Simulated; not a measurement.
# N7NdNb2Li2, a composed functional: a self-consistent calculation at fixed positions

Program: an electronic-structure code (development build), plane waves with its own PAW datasets. The cell is a known structure type with other elements put in, at an estimated volume. It was generated, and needn't be a real material.

## Input

Lengths are in Å, energies in eV and positions fractional. Keys for the starting density, mixing and convergence are left out.

```yaml
crystal:
  lattice:
    - [-2.796482, 2.800181, 0.0]
    - [2.796482, 0.0, 9.003992]
    - [2.796482, 2.800181, 0.0]
  atoms:
    - { symbol: "N", position: [0.2855, 0.571, 0.7145] }
    - { symbol: "N", position: [0.7145, 0.429, 0.2855] }
    - { symbol: Nd, position: [0.0, 0.0, 0.0] }
    - { symbol: "N", position: [0.5, 0.0, 0.5] }
    - { symbol: Nb, position: [0.38456, 0.76912, 0.61544] }
    - { symbol: Nb, position: [0.61544, 0.23088, 0.38456] }
    - { symbol: Li, position: [0.25, 0.5, 0.25] }
    - { symbol: Li, position: [0.75, 0.5, 0.75] }
    - { symbol: "N", position: [0.1073, 0.2146, 0.3927] }
    - { symbol: "N", position: [0.3927, 0.7854, 0.1073] }
    - { symbol: "N", position: [0.8927, 0.7854, 0.6073] }
    - { symbol: "N", position: [0.6073, 0.2146, 0.8927] }
kpoints:
  mp_grid: { grid: [5, 2, 5], shift: [0.5, 0.5, 0.5] }
magnetization:
  spin_polarized: false
scf:
  occupations: { method: gaussian, width: 0.0295 }
  lower_state_search: "off"
hamiltonian:
  pseudopotentials: { kind: paw }
  xc: { exchange: { rpbe: 0.47, slater: 0.53 }, correlation: pbesol }
basis:
  ecutwfc: 420
```

## Result

- Free energy: -19216.8545 eV per cell, -1601.4045 eV per atom (its zero depends on the PAW datasets)
- Energy extrapolated to zero smearing: -19216.8502 eV per cell
- Valence electrons: 81
- k-points at the start of the run: 15
- Spin: not polarised

Electrons near each atom are the smooth valence density's integral over a sphere (radii in Å: N 1.02, Nd 1.40, Nb 1.40, Li 1.40). The spheres may overlap, only waves up to 11 Å⁻¹ are summed, and the values aren't ionic charges.

| Atom | Electrons |
|---|---|
| N 1 | 4.88 |
| N 2 | 4.88 |
| Nd 3 | 11.38 |
| N 4 | 4.71 |
| Nb 5 | 12.77 |
| Nb 6 | 12.77 |
| Li 7 | 3.31 |
| Li 8 | 3.31 |
| N 9 | 4.82 |
| N 10 | 4.82 |
| N 11 | 4.82 |
| N 12 | 4.82 |

Long-wave Fourier components of the smooth valence density, as its integral over the cell times exp(-iG·r), in electrons:

| h k l | d, Å | Re | Im |
|---|---|---|---|
| 0 1 0 | 9.004 | 10.2 | 0.00 |
| 0 2 0 | 4.502 | -9.84 | 0.00 |
| 0 0 1 | 3.865 | -9.95 | 0.00 |
| 0 1 1 | 3.865 | -9.95 | 0.00 |
| 1 0 0 | 3.865 | -9.95 | 0.00 |
| 1 -1 0 | 3.865 | -9.95 | 0.00 |
| 0 1 -1 | 3.304 | 16.6 | 0.00 |
| 0 2 1 | 3.304 | 16.6 | 0.00 |
| 1 1 0 | 3.304 | 16.6 | 0.00 |
| 1 -2 0 | 3.304 | 16.6 | 0.00 |
| 0 3 0 | 3.001 | -8.58 | 0.00 |
| 1 0 1 | 2.800 | 11.6 | 0.00 |
| 1 -1 -1 | 2.796 | 11.6 | 0.00 |
| 1 1 1 | 2.674 | 5.21 | 0.00 |

This state isn't known to be the ground state.
